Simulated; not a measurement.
# Sb2Mn2Eu, PBE +U: a self-consistent calculation at fixed positions

Program: an electronic-structure code (development build), plane waves with its own PAW datasets. The cell is strained, with displaced atoms. It was generated, and needn't be a real material.

## Input

Lengths are in Å, energies in eV and positions fractional. Keys for the starting density, mixing and convergence are left out.

```yaml
crystal:
  lattice:
    - [4.414865, 0.074028, -0.042452]
    - [-2.143322, 3.743596, 0.102181]
    - [-0.071155, 0.156685, 7.426504]
  atoms:
    - { symbol: Sb, position: [0.345093, 0.653833, 0.250612] }
    - { symbol: Sb, position: [0.732384, 0.386334, 0.739911] }
    - { symbol: Mn, position: [0.275163, 0.640673, 0.594451], spin: 4.5 }
    - { symbol: Mn, position: [0.59805, 0.308205, 0.367509], spin: 4.5 }
    - { symbol: Eu, position: [0.993538, 0.013199, 0.002478], spin: 7.0 }
kpoints:
  mp_grid: { grid: [5, 5, 3], shift: [0.0, 0.5, 0.0] }
magnetization:
  spin_polarized: true
scf:
  occupations: { method: fermi_dirac }
  lower_state_search: "off"
hamiltonian:
  pseudopotentials: { kind: paw }
  xc: pbe
  hubbard:
    projectors: all-electron-ortho-atomic
    sites:
      - { l: d, u_eff: 2.57, site: 2 }
      - { l: d, u_eff: 2.57, site: 3 }
      - { l: f, u_eff: 2.54, site: 4 }
basis:
  ecutwfc: 420
```

## Result

- Free energy: -29531.3398 eV per cell, -5906.2680 eV per atom (its zero depends on the PAW datasets)
- Energy extrapolated to zero smearing: -29531.3231 eV per cell
- Valence electrons: 77
- k-points at the start of the run: 38
- Spin: collinear
- Total spin moment of the cell: about 7.0 μB

Electrons near each atom are the smooth valence density's integral over a sphere (radii in Å: Sb 1.40, Mn 1.40, Eu 1.40). The spheres may overlap, only waves up to 11 Å⁻¹ are summed, and the values aren't ionic charges. The spin moments are the program's own, from other spheres that don't overlap.

| Atom | Electrons | Spin moment, μB |
|---|---|---|
| Sb 1 | 13.52 | -0.01 |
| Sb 2 | 13.42 | -0.03 |
| Mn 3 | 14.22 | 3.93 |
| Mn 4 | 14.20 | -3.96 |
| Eu 5 | 14.90 | 6.82 |

Long-wave Fourier components of the smooth valence density, as its integral over the cell times exp(-iG·r), in electrons:

| h k l | d, Å | Re | Im |
|---|---|---|---|
| 0 0 1 | 7.420 | -6.67 | -2.77 |
| 1 0 0 | 3.868 | -6.87 | -2.52 |
| 0 1 0 | 3.776 | -14.0 | -1.04 |
| 1 -1 0 | 3.754 | -8.87 | 0.03 |
| 0 0 2 | 3.710 | -6.14 | -0.82 |
| 1 0 1 | 3.436 | 11.3 | 14.7 |
| 0 1 1 | 3.426 | 22.0 | -3.68 |
| 1 0 -1 | 3.424 | 25.6 | -5.47 |
| 1 -1 -1 | 3.403 | 14.2 | 6.45 |
| 0 1 -1 | 3.309 | 17.4 | 2.28 |
| 1 -1 1 | 3.299 | 23.1 | -2.13 |
| 0 1 2 | 2.705 | 32.7 | 4.23 |
| 1 -1 -2 | 2.691 | -1.02 | -0.13 |
| 1 0 2 | 2.683 | 1.16 | -11.6 |

This state isn't known to be the ground state.
